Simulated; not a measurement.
# Sb4Mn4Pd8, a composed functional: a self-consistent calculation at fixed positions

Program: an electronic-structure code (development build), plane waves with its own PAW datasets. The cell is a slab in vacuum. It was generated, and needn't be a real material.

## Input

Lengths are in Å, energies in eV and positions fractional. Keys for the starting density, mixing and convergence are left out.

```yaml
crystal:
  lattice:
    - [4.587353, 0.0, 0.0]
    - [2.286214, -3.939791, 0.0]
    - [0.0, 0.0, 30.73461505]
  atoms:
    - { symbol: Sb, position: [0.196544, 0.216558, 0.33714158] }
    - { symbol: Sb, position: [0.50434, 0.544635, 0.45621897] }
    - { symbol: Sb, position: [0.813171, 0.868254, 0.57638741] }
    - { symbol: Sb, position: [0.141366, 0.235757, 0.69468931] }
    - { symbol: Mn, position: [0.515403, 0.548003, 0.27656114] }
    - { symbol: Mn, position: [0.852605, 0.879747, 0.39730246] }
    - { symbol: Mn, position: [0.145919, 0.232861, 0.5146397] }
    - { symbol: Mn, position: [0.472431, 0.554749, 0.63703241] }
    - { symbol: Pd, position: [0.548204, 0.522679, 0.36500448] }
    - { symbol: Pd, position: [0.819548, 0.894936, 0.48353051] }
    - { symbol: Pd, position: [0.14981, 0.200624, 0.60683318] }
    - { symbol: Pd, position: [0.424115, 0.573257, 0.72343887] }
    - { symbol: Pd, position: [0.864954, 0.884651, 0.30714138] }
    - { symbol: Pd, position: [0.168458, 0.209742, 0.42235388] }
    - { symbol: Pd, position: [0.487365, 0.546926, 0.54400337] }
    - { symbol: Pd, position: [0.771697, 0.895247, 0.66479938] }
kpoints:
  mp_grid: { grid: [5, 5, 1], shift: [0.5, 0.5, 0.0] }
magnetization:
  spin_polarized: false
scf:
  occupations: { method: fermi_dirac }
  lower_state_search: "off"
hamiltonian:
  pseudopotentials: { kind: paw }
  xc: { exchange: { rpw86: 0.19, pbe: 0.81 }, correlation: pbe }
efield:
  axis: 3
  dipole_correction: true
basis:
  ecutwfc: 420
```

## Result

- Free energy: -97434.5587 eV per cell, -6089.6599 eV per atom (its zero depends on the PAW datasets)
- Energy extrapolated to zero smearing: -97433.8951 eV per cell
- Valence electrons: 264
- k-points at the start of the run: 13
- Spin: not polarised

Electrons near each atom are the smooth valence density's integral over a sphere (radii in Å: Sb 1.40, Mn 1.40, Pd 1.40). The spheres may overlap, only waves up to 11 Å⁻¹ are summed, and the values aren't ionic charges.

| Atom | Electrons |
|---|---|
| Sb 1 | 13.16 |
| Sb 2 | 13.16 |
| Sb 3 | 13.13 |
| Sb 4 | 13.15 |
| Mn 5 | 13.94 |
| Mn 6 | 14.28 |
| Mn 7 | 14.21 |
| Mn 8 | 14.25 |
| Pd 9 | 17.38 |
| Pd 10 | 17.38 |
| Pd 11 | 17.37 |
| Pd 12 | 17.19 |
| Pd 13 | 17.25 |
| Pd 14 | 17.40 |
| Pd 15 | 17.36 |
| Pd 16 | 17.35 |

Long-wave Fourier components of the smooth valence density, as its integral over the cell times exp(-iG·r), in electrons:

| h k l | d, Å | Re | Im |
|---|---|---|---|
| 0 0 1 | 30.735 | -175 | 1.76 |
| 0 0 2 | 15.367 | 10.9 | 0.66 |
| 0 0 3 | 10.245 | 57.9 | -3.94 |
| 0 0 4 | 7.684 | -13.4 | 3.19 |
| 0 0 5 | 6.147 | -30.7 | -0.22 |
| 0 0 6 | 5.122 | 13.0 | -0.72 |
| 0 0 7 | 4.391 | 15.6 | 0.91 |
| 1 0 0 | 3.968 | -12.8 | 1.01 |
| 1 1 0 | 3.961 | 13.3 | 0.41 |
| 0 1 0 | 3.940 | -11.8 | 5.27 |
| 1 0 1 | 3.935 | 15.1 | -6.77 |
| 1 0 -1 | 3.935 | -13.3 | 2.17 |
| 1 1 1 | 3.929 | 4.31 | -3.78 |
| 1 1 -1 | 3.929 | -4.54 | 4.42 |

This state isn't known to be the ground state.
